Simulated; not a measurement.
# Ru2Te4, PBE: a self-consistent calculation at fixed positions

Program: an electronic-structure code (development build), plane waves with its own PAW datasets. The cell is strained, with displaced atoms. It was generated, and needn't be a real material.

## Input

Lengths are in Å, energies in eV and positions fractional. Keys for the starting density, mixing and convergence are left out.

```yaml
crystal:
  lattice:
    - [5.078931, 3.9e-05, 0.050996]
    - [4.7e-05, 6.425634, 0.293891]
    - [0.038663, 0.1841, 3.918286]
  atoms:
    - { symbol: Ru, position: [0.968676, 0.990487, 0.005394] }
    - { symbol: Ru, position: [0.546035, 0.485739, 0.488258] }
    - { symbol: Te, position: [0.211237, 0.370284, 0.001078] }
    - { symbol: Te, position: [0.798606, 0.620027, 0.043235] }
    - { symbol: Te, position: [0.723905, 0.115489, 0.467442] }
    - { symbol: Te, position: [0.266702, 0.844068, 0.475517] }
kpoints:
  mp_grid: { grid: [4, 3, 5], shift: [0.0, 0.0, 0.5] }
magnetization:
  spin_polarized: false
scf:
  occupations: { method: fermi_dirac }
  lower_state_search: "off"
hamiltonian:
  pseudopotentials: { kind: paw }
  xc: pbe
basis:
  ecutwfc: 420
```

## Result

- Free energy: -39676.5682 eV per cell, -6612.7614 eV per atom (its zero depends on the PAW datasets)
- Energy extrapolated to zero smearing: -39676.5586 eV per cell
- Valence electrons: 96
- k-points at the start of the run: 31
- Spin: not polarised

Electrons near each atom are the smooth valence density's integral over a sphere (radii in Å: Ru 1.40, Te 1.40). The spheres may overlap, only waves up to 11 Å⁻¹ are summed, and the values aren't ionic charges.

| Atom | Electrons |
|---|---|
| Ru 1 | 15.64 |
| Ru 2 | 15.62 |
| Te 3 | 14.25 |
| Te 4 | 14.55 |
| Te 5 | 14.41 |
| Te 6 | 14.25 |

Long-wave Fourier components of the smooth valence density, as its integral over the cell times exp(-iG·r), in electrons:

| h k l | d, Å | Re | Im |
|---|---|---|---|
| 0 1 0 | 6.405 | -1.47 | 1.28 |
| 1 0 0 | 5.078 | 3.80 | 6.10 |
| 1 -1 0 | 3.982 | 15.0 | -1.61 |
| 1 1 0 | 3.977 | 18.1 | 3.00 |
| 0 0 1 | 3.905 | -0.04 | -8.42 |
| 0 1 1 | 3.481 | -4.48 | -0.84 |
| 0 1 -1 | 3.205 | -7.53 | -0.90 |
| 0 2 0 | 3.202 | 17.9 | 2.47 |
| 1 0 1 | 3.126 | 30.4 | -1.16 |
| 1 0 -1 | 3.066 | 23.6 | -1.29 |
| 1 1 1 | 2.894 | -27.7 | 1.79 |
| 1 -1 -1 | 2.848 | 25.5 | 2.57 |
| 1 -1 1 | 2.732 | 21.0 | 3.44 |
| 1 -2 0 | 2.710 | -31.5 | 9.82 |

This state isn't known to be the ground state.
